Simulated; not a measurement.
# Cd3Au, PBE: a self-consistent calculation at fixed positions

Program: an electronic-structure code (development build), plane waves with its own PAW datasets. The system is an isolated atom, molecule or cluster in a periodic box.

## Input

Lengths are in Å, energies in eV and positions fractional. Keys for the starting density, mixing and convergence are left out.

```yaml
crystal:
  lattice:
    - [11.373748, 0.0, 0.0]
    - [0.0, 10.534559, 0.0]
    - [0.0, 0.0, 11.628226]
  atoms:
    - { symbol: Cd, position: [0.684939674, 0.659841804, 0.437927766] }
    - { symbol: Cd, position: [0.315060326, 0.449668363, 0.308165377] }
    - { symbol: Au, position: [0.495783144, 0.485452195, 0.479525363] }
    - { symbol: Cd, position: [0.488729157, 0.340158196, 0.691834623] }
kpoints:
  mp_grid: { grid: [1, 1, 1], shift: [0.0, 0.0, 0.0] }
magnetization:
  spin_polarized: true
scf:
  occupations: { method: fermi_dirac }
hamiltonian:
  pseudopotentials: { kind: paw }
  xc: pbe
basis:
  ecutwfc: 420
```

## Result

- Free energy: -37909.5750 eV per cell, -9477.3937 eV per atom (its zero depends on the PAW datasets)
- Energy extrapolated to zero smearing: -37909.5057 eV per cell
- Valence electrons: 79
- k-points at the start of the run: 1
- Spin: collinear, with every site's spin moment under 0.01 μB

Electrons near each atom are the smooth valence density's integral over a sphere (radii in Å: Cd 1.40, Au 1.40). The spheres may overlap, only waves up to 11 Å⁻¹ are summed, and the values aren't ionic charges.

| Atom | Electrons |
|---|---|
| Cd 1 | 18.59 |
| Cd 2 | 18.59 |
| Au 3 | 17.70 |
| Cd 4 | 18.59 |

Long-wave Fourier components of the smooth valence density, as its integral over the cell times exp(-iG·r), in electrons:

| h k l | d, Å | Re | Im |
|---|---|---|---|
| 0 0 1 | 11.628 | -50.0 | -9.72 |
| 1 0 0 | 11.374 | -53.0 | -1.86 |
| 0 1 0 | 10.535 | -57.1 | -7.65 |
| 1 0 1 | 8.131 | 25.6 | -14.2 |
| 1 0 -1 | 8.131 | 42.2 | -3.43 |
| 0 1 1 | 7.807 | 51.6 | 8.00 |
| 0 1 -1 | 7.807 | 21.6 | -18.5 |
| 1 1 0 | 7.729 | 17.7 | 21.6 |
| 1 -1 0 | 7.729 | 59.4 | -5.10 |
| 1 1 1 | 6.437 | -14.6 | 7.87 |
| 1 1 -1 | 6.437 | -7.70 | -8.41 |
| 1 -1 1 | 6.437 | -16.6 | -6.04 |
| 1 -1 -1 | 6.437 | -66.5 | 14.2 |
| 0 0 2 | 5.814 | 2.37 | 16.7 |

This state isn't known to be the ground state.
